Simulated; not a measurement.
# MgAlF5, PBE: a self-consistent calculation at fixed positions

Program: an electronic-structure code (development build), plane waves with its own PAW datasets. The cell is strained, with displaced atoms. It was generated, and needn't be a real material.

## Input

Lengths are in Å, energies in eV and positions fractional. Keys for the starting density, mixing and convergence are left out.

```yaml
crystal:
  lattice:
    - [-0.044782, -0.103993, 3.576235]
    - [3.63389, -3.186313, 1.832046]
    - [3.568153, 3.055128, -1.92391]
  atoms:
    - { symbol: Mg, position: [0.010263, 0.001262, 0.999131] }
    - { symbol: Al, position: [0.994734, 0.506403, 0.496786] }
    - { symbol: F, position: [0.989553, 0.746929, 0.729052] }
    - { symbol: F, position: [0.991927, 0.268523, 0.25721] }
    - { symbol: F, position: [0.486668, 0.498762, 0.494745] }
    - { symbol: F, position: [0.718275, 0.794371, 0.210518] }
    - { symbol: F, position: [0.295195, 0.215229, 0.794903] }
kpoints:
  mp_grid: { grid: [6, 4, 4], shift: [0.0, 0.5, 0.5] }
magnetization:
  spin_polarized: false
scf:
  occupations: { method: fermi_dirac }
  lower_state_search: "off"
hamiltonian:
  pseudopotentials: { kind: paw }
  xc: pbe
basis:
  ecutwfc: 420
```

## Result

- Free energy: -6513.3473 eV per cell, -930.4782 eV per atom (its zero depends on the PAW datasets)
- Energy extrapolated to zero smearing: -6513.3473 eV per cell
- Valence electrons: 48
- k-points at the start of the run: 48
- Spin: not polarised

Electrons near each atom are the smooth valence density's integral over a sphere (radii in Å: Mg 1.40, Al 1.40, F 0.96). The spheres may overlap, only waves up to 11 Å⁻¹ are summed, and the values aren't ionic charges.

| Atom | Electrons |
|---|---|
| Mg 1 | 9.48 |
| Al 2 | 5.57 |
| F 3 | 6.84 |
| F 4 | 6.83 |
| F 5 | 6.85 |
| F 6 | 6.80 |
| F 7 | 6.79 |

Long-wave Fourier components of the smooth valence density, as its integral over the cell times exp(-iG·r), in electrons:

| h k l | d, Å | Re | Im |
|---|---|---|---|
| 0 1 0 | 4.753 | 2.77 | -0.13 |
| 0 0 1 | 4.581 | 2.75 | -0.30 |
| 0 1 1 | 3.598 | 14.2 | -0.29 |
| 1 0 -1 | 3.233 | -0.01 | 0.07 |
| 1 1 -1 | 3.167 | 10.3 | -1.13 |
| 1 1 0 | 3.165 | 0.11 | 0.82 |
| 0 1 -1 | 3.063 | 14.6 | -1.17 |
| 1 0 0 | 3.009 | 10.4 | -0.15 |
| 1 0 -2 | 2.383 | -10.4 | -0.30 |
| 0 2 0 | 2.377 | -6.49 | 1.37 |
| 1 2 0 | 2.372 | -10.0 | -0.40 |
| 1 -1 -1 | 2.356 | -9.72 | -1.20 |
| 0 0 2 | 2.291 | -6.03 | -0.14 |
| 1 2 -1 | 2.281 | 18.2 | -0.85 |

This state isn't known to be the ground state.
